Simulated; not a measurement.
# H8Cl2N4Zn, PBE: a self-consistent calculation at fixed positions

Program: an electronic-structure code (development build), plane waves with its own PAW datasets. The cell matches entry 2310379 of the Crystallography Open Database, at 1.013 times its volume per atom.

## Input

Lengths are in Å, energies in eV and positions fractional. Keys for the starting density, mixing and convergence are left out.

```yaml
crystal:
  lattice:
    - [4.513727, 3.976498, 0.0]
    - [4.513727, -3.976498, 0.0]
    - [1.110387, 0.0, -3.995798]
  atoms:
    - { symbol: H, position: [0.325, 0.999, 0.464] }
    - { symbol: H, position: [0.001, 0.675, 0.536] }
    - { symbol: H, position: [0.675, 0.001, 0.536] }
    - { symbol: H, position: [0.999, 0.325, 0.464] }
    - { symbol: Cl, position: [0.2868, 0.2868, 0.0] }
    - { symbol: Cl, position: [0.7132, 0.7132, 0.0] }
    - { symbol: "N", position: [0.239, 0.855, 0.619] }
    - { symbol: "N", position: [0.145, 0.761, 0.381] }
    - { symbol: "N", position: [0.761, 0.145, 0.381] }
    - { symbol: "N", position: [0.855, 0.239, 0.619] }
    - { symbol: H, position: [0.384, 0.734, 0.67] }
    - { symbol: H, position: [0.266, 0.616, 0.33] }
    - { symbol: H, position: [0.616, 0.266, 0.33] }
    - { symbol: H, position: [0.734, 0.384, 0.67] }
    - { symbol: Zn, position: [0.0, 0.0, 0.0] }
kpoints:
  mp_grid: { grid: [3, 3, 5], shift: [0.5, 0.5, 0.5] }
magnetization:
  spin_polarized: false
scf:
  occupations: { method: fermi_dirac }
  lower_state_search: "off"
hamiltonian:
  pseudopotentials: { kind: paw }
  xc: pbe
basis:
  ecutwfc: 420
```

## Result

- Free energy: -7145.6312 eV per cell, -476.3754 eV per atom (its zero depends on the PAW datasets)
- Energy extrapolated to zero smearing: -7145.6312 eV per cell
- Valence electrons: 54
- k-points at the start of the run: 16
- Spin: not polarised

Electrons near each atom are the smooth valence density's integral over a sphere (radii in Å: H 0.66, Cl 1.28, N 1.02, Zn 1.40). The spheres may overlap, only waves up to 11 Å⁻¹ are summed, and the values aren't ionic charges.

| Atom | Electrons |
|---|---|
| H 1 | 0.85 |
| H 2 | 0.85 |
| H 3 | 0.85 |
| H 4 | 0.85 |
| Cl 5 | 6.21 |
| Cl 6 | 6.21 |
| N 7 | 5.35 |
| N 8 | 5.35 |
| N 9 | 5.35 |
| N 10 | 5.35 |
| H 11 | 0.84 |
| H 12 | 0.84 |
| H 13 | 0.84 |
| H 14 | 0.84 |
| Zn 15 | 11.34 |

Long-wave Fourier components of the smooth valence density, as its integral over the cell times exp(-iG·r), in electrons:

| h k l | d, Å | Re | Im |
|---|---|---|---|
| 0 1 0 | 5.869 | 13.6 | 0.00 |
| 1 0 0 | 5.869 | 13.6 | 0.00 |
| 1 1 0 | 4.349 | 15.2 | 0.00 |
| 0 0 1 | 3.996 | 3.81 | 0.00 |
| 1 -1 0 | 3.977 | 4.36 | 0.00 |
| 0 1 1 | 3.621 | 3.72 | 0.00 |
| 1 0 1 | 3.621 | 3.72 | 0.00 |
| 1 1 1 | 3.436 | -0.51 | 0.00 |
| 0 1 -1 | 3.056 | 2.85 | 0.00 |
| 1 0 -1 | 3.056 | 2.85 | 0.00 |
| 0 2 0 | 2.935 | -6.55 | 0.00 |
| 2 0 0 | 2.935 | -6.55 | 0.00 |
| 1 -1 1 | 2.819 | 23.0 | 0.00 |
| 1 -1 -1 | 2.819 | 23.0 | 0.00 |

This state isn't known to be the ground state.
